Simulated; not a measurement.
# MgTe4Ag2Rb2, PBE: a self-consistent calculation at fixed positions

Program: an electronic-structure code (development build), plane waves with its own PAW datasets. The cell is a known structure type with other elements put in, at an estimated volume. It was generated, and needn't be a real material.

## Input

Lengths are in Å, energies in eV and positions fractional. Keys for the starting density, mixing and convergence are left out.

```yaml
crystal:
  lattice:
    - [6.448997, 0.0, 0.0]
    - [3.224499, -7.51326, 0.0]
    - [0.0, 0.0, -6.458907]
  atoms:
    - { symbol: Mg, position: [0.0, 0.0, 0.0] }
    - { symbol: Te, position: [0.13618, 0.21242, 0.24098] }
    - { symbol: Te, position: [0.86382, 0.78758, 0.24098] }
    - { symbol: Te, position: [0.3486, 0.78758, 0.75902] }
    - { symbol: Te, position: [0.6514, 0.21242, 0.75902] }
    - { symbol: Ag, position: [0.0, 0.0, 0.5] }
    - { symbol: Ag, position: [0.5, 0.0, 0.0] }
    - { symbol: Rb, position: [0.5, 0.5, 0.2603] }
    - { symbol: Rb, position: [0.0, 0.5, 0.7397] }
kpoints:
  mp_grid: { grid: [3, 3, 3], shift: [0.0, 0.5, 0.0] }
magnetization:
  spin_polarized: false
scf:
  occupations: { method: fermi_dirac }
  lower_state_search: "off"
hamiltonian:
  pseudopotentials: { kind: paw }
  xc: pbe
basis:
  ecutwfc: 420
```

## Result

- Free energy: -51564.3979 eV per cell, -5729.3775 eV per atom (its zero depends on the PAW datasets)
- Energy extrapolated to zero smearing: -51564.2956 eV per cell
- Valence electrons: 130
- k-points at the start of the run: 8
- Spin: not polarised

Electrons near each atom are the smooth valence density's integral over a sphere (radii in Å: Mg 1.40, Te 1.40, Ag 1.40, Rb 1.40). The spheres may overlap, only waves up to 11 Å⁻¹ are summed, and the values aren't ionic charges.

| Atom | Electrons |
|---|---|
| Mg 1 | 9.06 |
| Te 2 | 14.14 |
| Te 3 | 14.14 |
| Te 4 | 14.14 |
| Te 5 | 14.14 |
| Ag 6 | 18.05 |
| Ag 7 | 18.06 |
| Rb 8 | 7.44 |
| Rb 9 | 7.44 |

Long-wave Fourier components of the smooth valence density, as its integral over the cell times exp(-iG·r), in electrons:

| h k l | d, Å | Re | Im |
|---|---|---|---|
| 0 1 0 | 7.513 | 42.9 | 0.00 |
| 0 0 1 | 6.459 | 11.2 | 0.00 |
| 1 0 0 | 5.926 | 10.9 | 0.00 |
| 1 1 0 | 5.926 | 10.9 | 0.00 |
| 0 1 1 | 4.898 | 9.84 | 0.00 |
| 0 1 -1 | 4.898 | 9.84 | 0.00 |
| 1 0 1 | 4.367 | -22.5 | -18.3 |
| 1 0 -1 | 4.367 | -22.5 | 18.3 |
| 1 1 1 | 4.367 | -22.5 | 18.3 |
| 1 1 -1 | 4.367 | -22.5 | -18.3 |
| 1 2 0 | 3.956 | 6.85 | 0.00 |
| 1 -1 0 | 3.956 | 6.85 | 0.00 |
| 0 2 0 | 3.757 | 7.38 | 0.00 |
| 1 2 1 | 3.373 | -19.9 | 46.9 |

This state isn't known to be the ground state.
